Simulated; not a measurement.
# F4Cu4O4H4, LDA: a self-consistent calculation at fixed positions

Program: an electronic-structure code (development build), plane waves with its own PAW datasets. The cell is strained, with displaced atoms. It was generated, and needn't be a real material.

## Input

Lengths are in Å, energies in eV and positions fractional. Keys for the starting density, mixing and convergence are left out.

```yaml
crystal:
  lattice:
    - [5.305447, 0.008899, -0.037887]
    - [0.010704, 6.2825, 0.021792]
    - [-2.009473, 0.01266, 4.728101]
  atoms:
    - { symbol: F, position: [0.379936, 0.38161, 0.744919] }
    - { symbol: F, position: [0.126638, 0.88261, 0.255352] }
    - { symbol: F, position: [0.626937, 0.615724, 0.261073] }
    - { symbol: F, position: [0.868758, 0.104266, 0.740736] }
    - { symbol: Cu, position: [0.252127, 0.115381, 0.983159] }
    - { symbol: Cu, position: [0.244114, 0.625986, 0.01153] }
    - { symbol: Cu, position: [0.743036, 0.879664, 0.00575] }
    - { symbol: Cu, position: [0.764864, 0.368266, 0.992294] }
    - { symbol: O, position: [0.161599, 0.362283, 0.178039] }
    - { symbol: O, position: [0.342683, 0.870477, 0.829693] }
    - { symbol: O, position: [0.830531, 0.637339, 0.815032] }
    - { symbol: O, position: [0.653441, 0.139021, 0.171145] }
    - { symbol: H, position: [0.214769, 0.371797, 0.3808] }
    - { symbol: H, position: [0.293662, 0.86811, 0.60107] }
    - { symbol: H, position: [0.796529, 0.629483, 0.620095] }
    - { symbol: H, position: [0.713859, 0.130922, 0.384764] }
kpoints:
  mp_grid: { grid: [4, 3, 4], shift: [0.0, 0.5, 0.5] }
magnetization:
  spin_polarized: false
scf:
  occupations: { method: fermi_dirac }
  lower_state_search: "off"
hamiltonian:
  pseudopotentials: { kind: paw }
  xc: lda
basis:
  ecutwfc: 420
```

## Result

- Free energy: -31677.2004 eV per cell, -1979.8250 eV per atom (its zero depends on the PAW datasets)
- Energy extrapolated to zero smearing: -31677.0534 eV per cell
- Valence electrons: 132
- k-points at the start of the run: 24
- Spin: not polarised

Electrons near each atom are the smooth valence density's integral over a sphere (radii in Å: F 0.96, Cu 1.40, O 0.95, H 0.66). The spheres may overlap, only waves up to 11 Å⁻¹ are summed, and the values aren't ionic charges.

| Atom | Electrons |
|---|---|
| F 1 | 6.65 |
| F 2 | 6.66 |
| F 3 | 6.65 |
| F 4 | 6.67 |
| Cu 5 | 19.10 |
| Cu 6 | 18.91 |
| Cu 7 | 19.02 |
| Cu 8 | 19.04 |
| O 9 | 5.83 |
| O 10 | 5.75 |
| O 11 | 5.84 |
| O 12 | 5.80 |
| H 13 | 1.04 |
| H 14 | 0.75 |
| H 15 | 1.10 |
| H 16 | 0.92 |

Long-wave Fourier components of the smooth valence density, as its integral over the cell times exp(-iG·r), in electrons:

| h k l | d, Å | Re | Im |
|---|---|---|---|
| 0 1 0 | 6.282 | 2.14 | 0.09 |
| 1 0 0 | 4.868 | 0.32 | 0.33 |
| 0 0 1 | 4.713 | 72.9 | 0.80 |
| 1 0 -1 | 4.363 | 1.29 | -0.08 |
| 1 1 0 | 3.859 | 4.35 | -0.49 |
| 1 -1 0 | 3.837 | 2.27 | 0.40 |
| 0 1 1 | 3.783 | 5.99 | 1.26 |
| 0 1 -1 | 3.758 | -2.09 | -1.89 |
| 1 -1 -1 | 3.585 | -8.30 | -0.53 |
| 1 1 -1 | 3.581 | -4.39 | 0.39 |
| 0 2 0 | 3.141 | 1.68 | 0.24 |
| 1 0 1 | 2.864 | 0.11 | -0.62 |
| 1 2 0 | 2.646 | -24.6 | -0.91 |
| 1 -2 0 | 2.632 | 25.0 | -2.03 |

This state isn't known to be the ground state.
